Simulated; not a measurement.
# I8Te8O, r2SCAN: a self-consistent calculation at fixed positions

Program: an electronic-structure code (development build), plane waves with its own PAW datasets. The cell is a crystal's, with a point defect. It was generated, and needn't be a real material.

## Input

Lengths are in Å, energies in eV and positions fractional. Keys for the starting density, mixing and convergence are left out.

```yaml
crystal:
  lattice:
    - [0.006778, 8.335497, 0.012614]
    - [7.642152, -2.077641, -0.027285]
    - [-0.259604, -2.098352, -9.379435]
  atoms:
    - { symbol: I, position: [0.207195, 0.077639, 0.830915] }
    - { symbol: I, position: [0.733047, 0.089674, 0.819466] }
    - { symbol: I, position: [0.26118, 0.896658, 0.170484] }
    - { symbol: I, position: [0.791807, 0.890258, 0.22316] }
    - { symbol: Te, position: [0.858282, 0.699121, 0.835961] }
    - { symbol: Te, position: [0.412119, 0.679294, 0.88078] }
    - { symbol: Te, position: [0.605931, 0.316239, 0.166258] }
    - { symbol: Te, position: [0.11268, 0.304812, 0.19341] }
    - { symbol: I, position: [0.80875, 0.774553, 0.537257] }
    - { symbol: I, position: [0.281408, 0.731995, 0.535502] }
    - { symbol: I, position: [0.614562, 0.178493, 0.409882] }
    - { symbol: I, position: [0.204593, 0.251971, 0.484323] }
    - { symbol: Te, position: [0.060484, 0.430024, 0.797665] }
    - { symbol: Te, position: [0.536625, 0.408778, 0.815571] }
    - { symbol: Te, position: [0.384829, 0.54801, 0.148387] }
    - { symbol: Te, position: [0.967813, 0.600476, 0.184817] }
    - { symbol: O, position: [0.571531, 0.534521, 0.585274] }
kpoints:
  mp_grid: { grid: [3, 3, 2], shift: [0.5, 0.5, 0.0] }
magnetization:
  spin_polarized: false
scf:
  occupations: { method: fermi_dirac }
  lower_state_search: "off"
hamiltonian:
  pseudopotentials: { kind: paw }
  xc: r2scan
basis:
  ecutwfc: 500
```

## Result

- Free energy: -116744.7898 eV per cell, -6867.3406 eV per atom (its zero depends on the PAW datasets)
- Energy extrapolated to zero smearing: -116744.6980 eV per cell
- Valence electrons: 270
- k-points at the start of the run: 10
- Spin: not polarised

Electrons near each atom are the smooth valence density's integral over a sphere (radii in Å: I 1.40, Te 1.40, O 0.95). The spheres may overlap, only waves up to 11 Å⁻¹ are summed, and the values aren't ionic charges.

| Atom | Electrons |
|---|---|
| I 1 | 15.02 |
| I 2 | 15.03 |
| I 3 | 15.05 |
| I 4 | 15.05 |
| Te 5 | 13.90 |
| Te 6 | 13.99 |
| Te 7 | 14.06 |
| Te 8 | 14.02 |
| I 9 | 14.93 |
| I 10 | 15.00 |
| I 11 | 15.10 |
| I 12 | 15.01 |
| Te 13 | 13.86 |
| Te 14 | 13.88 |
| Te 15 | 14.08 |
| Te 16 | 13.92 |
| O 17 | 5.35 |

Long-wave Fourier components of the smooth valence density, as its integral over the cell times exp(-iG·r), in electrons:

| h k l | d, Å | Re | Im |
|---|---|---|---|
| 0 0 1 | 9.377 | 15.6 | -2.81 |
| 1 0 0 | 7.851 | -5.40 | -8.57 |
| 0 1 0 | 7.642 | -19.4 | 5.03 |
| 1 0 -1 | 6.794 | 5.71 | -1.55 |
| 1 -1 0 | 6.367 | 15.0 | 0.32 |
| 0 1 -1 | 5.996 | -8.15 | 6.46 |
| 0 1 1 | 5.854 | -17.7 | -3.89 |
| 1 -1 -1 | 5.700 | -0.74 | -12.1 |
| 1 0 1 | 5.461 | -4.35 | -6.06 |
| 1 -1 1 | 4.921 | -8.30 | 11.3 |
| 1 1 0 | 4.878 | -0.20 | 22.7 |
| 0 0 2 | 4.689 | -40.8 | 3.80 |
| 1 1 -1 | 4.623 | -0.96 | -11.1 |
| 1 0 -2 | 4.479 | -2.50 | -8.24 |

This state isn't known to be the ground state.
